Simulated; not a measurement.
# Lu2Zr, PBE with spin-orbit coupling: a self-consistent calculation at fixed positions

Program: an electronic-structure code (development build), plane waves with its own PAW datasets. The cell is a known structure type with other elements put in, then strained and with its atoms displaced. It was generated, and needn't be a real material.

## Input

Lengths are in Å, energies in eV and positions fractional. Keys for the starting density, mixing and convergence are left out.

```yaml
crystal:
  lattice:
    - [0.036671, 3.435039, -0.016452]
    - [3.440336, 0.036671, 0.031918]
    - [1.682446, 1.764751, -6.017888]
  atoms:
    - { symbol: Lu, position: [0.349052, 0.355052, 0.334715] }
    - { symbol: Lu, position: [0.728261, 0.744195, 0.656502] }
    - { symbol: Zr, position: [0.019901, 0.104341, 0.979206] }
kpoints:
  mp_grid: { grid: [6, 5, 3], shift: [0.0, 0.5, 0.5] }
magnetization:
  noncollinear: true
  spin_orbit: true
scf:
  occupations: { method: fermi_dirac }
hamiltonian:
  pseudopotentials: { kind: paw_fr }
  xc: pbe
basis:
  ecutwfc: 420
```

## Result

- Free energy: -33683.0085 eV per cell, -11227.6695 eV per atom (its zero depends on the PAW datasets)
- Energy extrapolated to zero smearing: -33682.9381 eV per cell
- Valence electrons: 62
- k-points at the start of the run: 46
- Spin: spinor wavefunctions, with every site's spin moment under 0.01 μB

Electrons near each atom are the smooth valence density's integral over a sphere (radii in Å: Lu 1.40, Zr 1.40). The spheres may overlap, only waves up to 11 Å⁻¹ are summed, and the values aren't ionic charges.

| Atom | Electrons |
|---|---|
| Lu 1 | 23.06 |
| Lu 2 | 23.12 |
| Zr 3 | 10.06 |

Long-wave Fourier components of the smooth valence density, as its integral over the cell times exp(-iG·r), in electrons:

| h k l | d, Å | Re | Im |
|---|---|---|---|
| 0 0 1 | 6.025 | -14.0 | 0.65 |
| 0 1 0 | 3.324 | -6.57 | -0.21 |
| 1 0 1 | 3.311 | -14.3 | 4.60 |
| 1 0 0 | 3.294 | -6.51 | 2.42 |
| 0 1 1 | 3.291 | -15.7 | 2.96 |
| 0 0 2 | 3.012 | -9.33 | 0.70 |
| 0 1 -1 | 2.637 | 32.6 | -13.8 |
| 1 0 2 | 2.623 | 35.7 | -5.19 |
| 1 0 -1 | 2.598 | 34.3 | -9.45 |
| 0 1 2 | 2.588 | 34.5 | -9.73 |
| 1 1 1 | 2.457 | 28.5 | -17.2 |
| 1 -1 0 | 2.405 | 33.3 | 4.25 |
| 1 1 0 | 2.280 | -15.1 | 8.33 |
| 1 1 2 | 2.270 | -3.36 | 1.73 |

This state isn't known to be the ground state.
